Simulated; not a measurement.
# Se6SiPTl2, r2SCAN: a self-consistent calculation at fixed positions

Program: an electronic-structure code (development build), plane waves with its own PAW datasets. The cell is a crystal's, with a point defect. It was generated, and needn't be a real material.

## Input

Lengths are in Å, energies in eV and positions fractional. Keys for the starting density, mixing and convergence are left out.

```yaml
crystal:
  lattice:
    - [0.015178, 7.212183, 0.007869]
    - [4.139609, -3.592208, 4.726227]
    - [4.16476, 3.609677, -4.734998]
  atoms:
    - { symbol: Se, position: [0.4973, 0.296506, 0.307612] }
    - { symbol: Se, position: [0.495157, 0.694139, 0.682967] }
    - { symbol: Si, position: [0.338323, 0.327881, 0.67013] }
    - { symbol: P, position: [0.673934, 0.665027, 0.341592] }
    - { symbol: Tl, position: [0.992628, 0.747796, 0.741931] }
    - { symbol: Tl, position: [0.004727, 0.262079, 0.2649] }
    - { symbol: Se, position: [0.473129, 0.208024, 0.778657] }
    - { symbol: Se, position: [0.990614, 0.225936, 0.766838] }
    - { symbol: Se, position: [0.520194, 0.772394, 0.222216] }
    - { symbol: Se, position: [0.992596, 0.779716, 0.22379] }
kpoints:
  mp_grid: { grid: [3, 3, 3], shift: [0.5, 0.5, 0.5] }
magnetization:
  spin_polarized: false
scf:
  occupations: { method: methfessel_paxton, width: 0.0207 }
  lower_state_search: "off"
hamiltonian:
  pseudopotentials: { kind: paw }
  xc: r2scan
basis:
  ecutwfc: 500
```

## Result

- Free energy: -57185.1287 eV per cell, -5718.5129 eV per atom (its zero depends on the PAW datasets)
- Energy extrapolated to zero smearing: -57185.1286 eV per cell
- Valence electrons: 131
- k-points at the start of the run: 14
- Spin: not polarised

Electrons near each atom are the smooth valence density's integral over a sphere (radii in Å: Se 1.40, Si 1.40, P 1.39, Tl 1.40). The spheres may overlap, only waves up to 11 Å⁻¹ are summed, and the values aren't ionic charges.

| Atom | Electrons |
|---|---|
| Se 1 | 15.16 |
| Se 2 | 15.28 |
| Si 3 | 4.36 |
| P 4 | 5.96 |
| Tl 5 | 11.11 |
| Tl 6 | 11.12 |
| Se 7 | 15.14 |
| Se 8 | 15.21 |
| Se 9 | 15.02 |
| Se 10 | 15.53 |

Long-wave Fourier components of the smooth valence density, as its integral over the cell times exp(-iG·r), in electrons:

| h k l | d, Å | Re | Im |
|---|---|---|---|
| 0 0 1 | 6.250 | -7.06 | -0.75 |
| 0 1 0 | 6.237 | -2.73 | 0.66 |
| 1 0 0 | 5.744 | -10.1 | 1.37 |
| 1 -1 1 | 5.731 | -9.78 | -4.67 |
| 1 0 1 | 5.457 | 17.5 | 0.50 |
| 1 -1 0 | 5.434 | 17.7 | 0.00 |
| 0 1 -1 | 4.734 | -7.22 | -1.58 |
| 0 1 1 | 4.152 | 18.9 | 1.51 |
| 2 -1 1 | 3.606 | -3.35 | -2.01 |
| 1 1 0 | 3.576 | 0.29 | -0.62 |
| 1 -1 2 | 3.576 | 6.43 | -0.30 |
| 1 0 -1 | 3.575 | 2.21 | -0.71 |
| 1 -2 1 | 3.564 | 3.60 | -1.47 |
| 1 0 2 | 3.370 | -0.35 | -0.66 |

This state isn't known to be the ground state.
